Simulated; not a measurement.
# Sc2Pd2K2O6, a composed functional: a self-consistent calculation at fixed positions

Program: an electronic-structure code (development build), plane waves with its own PAW datasets. The cell is a known structure type with other elements put in, at an estimated volume. It was generated, and needn't be a real material.

## Input

Lengths are in Å, energies in eV and positions fractional. Keys for the starting density, mixing and convergence are left out.

```yaml
crystal:
  lattice:
    - [0.0, 3.763088, 0.0]
    - [6.268069, -1.881544, 0.0]
    - [1.769231, 0.0, -6.81071]
  atoms:
    - { symbol: Sc, position: [0.65042, 0.30084, 0.92262] }
    - { symbol: Sc, position: [0.34958, 0.69916, 0.07738] }
    - { symbol: Pd, position: [0.007, 0.014, 0.22078] }
    - { symbol: Pd, position: [0.993, 0.986, 0.77922] }
    - { symbol: K, position: [0.35653, 0.71306, 0.56387] }
    - { symbol: K, position: [0.64347, 0.28694, 0.43613] }
    - { symbol: O, position: [0.8305, 0.661, 0.869] }
    - { symbol: O, position: [0.1695, 0.339, 0.131] }
    - { symbol: O, position: [0.4938, 0.9876, 0.8054] }
    - { symbol: O, position: [0.5062, 0.0124, 0.1946] }
    - { symbol: O, position: [0.1523, 0.3046, 0.726] }
    - { symbol: O, position: [0.8477, 0.6954, 0.274] }
kpoints:
  mp_grid: { grid: [5, 3, 3], shift: [0.5, 0.5, 0.0] }
magnetization:
  spin_polarized: false
scf:
  occupations: { method: fermi_dirac, width: 0.0309 }
  lower_state_search: "off"
hamiltonian:
  pseudopotentials: { kind: paw }
  xc: { exchange: r2scan, correlation: pbe }
basis:
  ecutwfc: 500
```

## Result

- Free energy: -24757.4389 eV per cell, -2063.1199 eV per atom (its zero depends on the PAW datasets)
- Energy extrapolated to zero smearing: -24757.4389 eV per cell
- Valence electrons: 112
- k-points at the start of the run: 23
- Spin: not polarised

Electrons near each atom are the smooth valence density's integral over a sphere (radii in Å: Sc 1.40, Pd 1.40, K 1.40, O 0.95). The spheres may overlap, only waves up to 11 Å⁻¹ are summed, and the values aren't ionic charges.

| Atom | Electrons |
|---|---|
| Sc 1 | 9.42 |
| Sc 2 | 9.42 |
| Pd 3 | 18.17 |
| Pd 4 | 18.17 |
| K 5 | 7.93 |
| K 6 | 7.93 |
| O 7 | 5.72 |
| O 8 | 5.72 |
| O 9 | 5.88 |
| O 10 | 5.88 |
| O 11 | 5.72 |
| O 12 | 5.72 |

Long-wave Fourier components of the smooth valence density, as its integral over the cell times exp(-iG·r), in electrons:

| h k l | d, Å | Re | Im |
|---|---|---|---|
| 0 0 1 | 6.811 | 18.4 | 0.00 |
| 0 1 0 | 6.067 | 23.9 | 0.00 |
| 0 1 1 | 5.230 | 6.31 | 0.00 |
| 0 1 -1 | 4.052 | 1.63 | 0.00 |
| 1 0 0 | 3.594 | 11.3 | 0.00 |
| 1 -1 0 | 3.594 | 11.3 | 0.00 |
| 0 0 2 | 3.405 | -25.4 | 0.00 |
| 0 1 2 | 3.351 | -24.8 | 0.00 |
| 1 0 1 | 3.281 | 2.13 | 0.00 |
| 1 -1 -1 | 3.281 | 2.13 | 0.00 |
| 1 0 -1 | 3.085 | 3.44 | 0.00 |
| 1 -1 1 | 3.085 | 3.43 | 0.00 |
| 0 2 1 | 3.073 | -1.60 | 0.00 |
| 0 2 0 | 3.033 | 1.77 | 0.00 |

This state isn't known to be the ground state.
